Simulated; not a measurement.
# Ho2O4H2, r2SCAN: a self-consistent calculation at fixed positions

Program: an electronic-structure code (development build), plane waves with its own PAW datasets. The cell is a known structure type with other elements put in, at an estimated volume. It was generated, and needn't be a real material.

## Input

Lengths are in Å, energies in eV and positions fractional. Keys for the starting density, mixing and convergence are left out.

```yaml
crystal:
  lattice:
    - [5.41633457, 0.0, 0.0]
    - [0.0, 4.78684446, 0.0]
    - [0.0, 0.0, 3.29360156]
  atoms:
    - { symbol: Ho, position: [0.0, 0.256, 0.0], spin: 4.0 }
    - { symbol: Ho, position: [0.5, 0.744, 0.5], spin: -4.0 }
    - { symbol: O, position: [0.364, 0.469, 0.0] }
    - { symbol: O, position: [0.864, 0.531, 0.5] }
    - { symbol: O, position: [0.667, 0.003, 0.0] }
    - { symbol: O, position: [0.167, 0.997, 0.5] }
    - { symbol: H, position: [0.5275, 0.211, 0.0] }
    - { symbol: H, position: [0.0275, 0.789, 0.5] }
kpoints:
  mp_grid: { grid: [4, 4, 6], shift: [0.5, 0.0, 0.5] }
magnetization:
  spin_polarized: true
scf:
  occupations: { method: fermi_dirac }
hamiltonian:
  pseudopotentials: { kind: paw }
  xc: r2scan
basis:
  ecutwfc: 500
```

## Result

- Free energy: -24980.7061 eV per cell, -3122.5883 eV per atom (its zero depends on the PAW datasets)
- Energy extrapolated to zero smearing: -24980.7061 eV per cell
- Valence electrons: 68
- k-points at the start of the run: 24
- Spin: collinear
- Total spin moment of the cell: about 0.0 μB

Electrons near each atom are the smooth valence density's integral over a sphere (radii in Å: Ho 1.40, O 0.95, H 0.66). The spheres may overlap, only waves up to 11 Å⁻¹ are summed, and the values aren't ionic charges. The spin moments are the program's own, from other spheres that don't overlap.

| Atom | Electrons | Spin moment, μB |
|---|---|---|
| Ho 1 | 19.08 | 3.90 |
| Ho 2 | 19.08 | -3.90 |
| O 3 | 5.76 | 0.00 |
| O 4 | 5.76 | 0.00 |
| O 5 | 5.82 | 0.00 |
| O 6 | 5.82 | 0.00 |
| H 7 | 0.63 | 0.00 |
| H 8 | 0.63 | 0.00 |

Long-wave Fourier components of the smooth valence density, as its integral over the cell times exp(-iG·r), in electrons:

| h k l | d, Å | Re | Im |
|---|---|---|---|
| 0 1 0 | 4.787 | -0.83 | 0.00 |
| 1 1 0 | 3.587 | -1.12 | -27.5 |
| 1 -1 0 | 3.587 | 1.12 | 27.5 |
| 1 0 1 | 2.814 | 14.7 | 1.13 |
| 1 0 -1 | 2.814 | 14.7 | 1.13 |
| 0 1 1 | 2.713 | 0.00 | -27.7 |
| 0 1 -1 | 2.713 | 0.00 | -27.7 |
| 2 0 0 | 2.708 | 20.4 | 0.81 |
| 1 1 1 | 2.426 | 0.09 | 12.4 |
| 1 1 -1 | 2.426 | 0.09 | 12.4 |
| 1 -1 1 | 2.426 | 0.09 | 12.4 |
| 1 -1 -1 | 2.426 | 0.09 | 12.4 |
| 0 2 0 | 2.393 | -8.50 | 0.00 |
| 2 1 0 | 2.357 | -3.42 | -13.9 |

This state isn't known to be the ground state. An open f shell has many self-consistent states, and a run often ends in a higher one.
